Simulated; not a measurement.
# TbInPd2, a composed functional: a self-consistent calculation at fixed positions

Program: an electronic-structure code (development build), plane waves with its own PAW datasets. The cell is a known structure type with other elements put in, at an estimated volume. It was generated, and needn't be a real material.

## Input

Lengths are in Å, energies in eV and positions fractional. Keys for the starting density, mixing and convergence are left out.

```yaml
crystal:
  lattice:
    - [0.0, 3.338188, 3.338188]
    - [3.338188, 0.0, 3.338188]
    - [3.338188, 3.338188, 0.0]
  atoms:
    - { symbol: Tb, position: [0.5, 0.5, 0.5] }
    - { symbol: In, position: [0.0, 0.0, 0.0] }
    - { symbol: Pd, position: [0.25, 0.25, 0.25] }
    - { symbol: Pd, position: [0.75, 0.75, 0.75] }
kpoints:
  mp_grid: { grid: [5, 5, 5], shift: [0.0, 0.0, 0.0] }
magnetization:
  spin_polarized: false
scf:
  occupations: { method: fermi_dirac }
  lower_state_search: "off"
hamiltonian:
  pseudopotentials: { kind: paw }
  xc: { exchange: { rpw86: 0.57, slater: 0.43 }, correlation: lyp }
basis:
  ecutwfc: 420
```

## Result

- Free energy: -29220.8265 eV per cell, -7305.2066 eV per atom (its zero depends on the PAW datasets)
- Energy extrapolated to zero smearing: -29220.4063 eV per cell
- Valence electrons: 68
- k-points at the start of the run: 10
- Spin: not polarised

Electrons near each atom are the smooth valence density's integral over a sphere (radii in Å: Tb 1.40, In 1.40, Pd 1.40). The spheres may overlap, only waves up to 11 Å⁻¹ are summed, and the values aren't ionic charges.

| Atom | Electrons |
|---|---|
| Tb 1 | 17.04 |
| In 2 | 11.61 |
| Pd 3 | 17.36 |
| Pd 4 | 17.36 |

Long-wave Fourier components of the smooth valence density, as its integral over the cell times exp(-iG·r), in electrons:

| h k l | d, Å | Re | Im |
|---|---|---|---|
| 0 0 1 | 3.855 | -4.61 | 0.00 |
| 0 1 0 | 3.855 | -4.61 | 0.00 |
| 1 0 0 | 3.855 | -4.61 | 0.00 |
| 1 1 1 | 3.855 | -4.61 | 0.00 |
| 0 1 1 | 3.338 | -4.42 | 0.00 |
| 1 0 1 | 3.338 | -4.42 | 0.00 |
| 1 1 0 | 3.338 | -4.42 | 0.00 |
| 0 1 -1 | 2.361 | 33.7 | 0.00 |
| 1 0 -1 | 2.361 | 33.7 | 0.00 |
| 1 1 2 | 2.361 | 33.7 | 0.00 |
| 1 2 1 | 2.361 | 33.7 | 0.00 |
| 1 -1 0 | 2.361 | 33.7 | 0.00 |
| 2 1 1 | 2.361 | 33.7 | 0.00 |
| 0 1 2 | 2.013 | -2.99 | 0.00 |

This state isn't known to be the ground state.
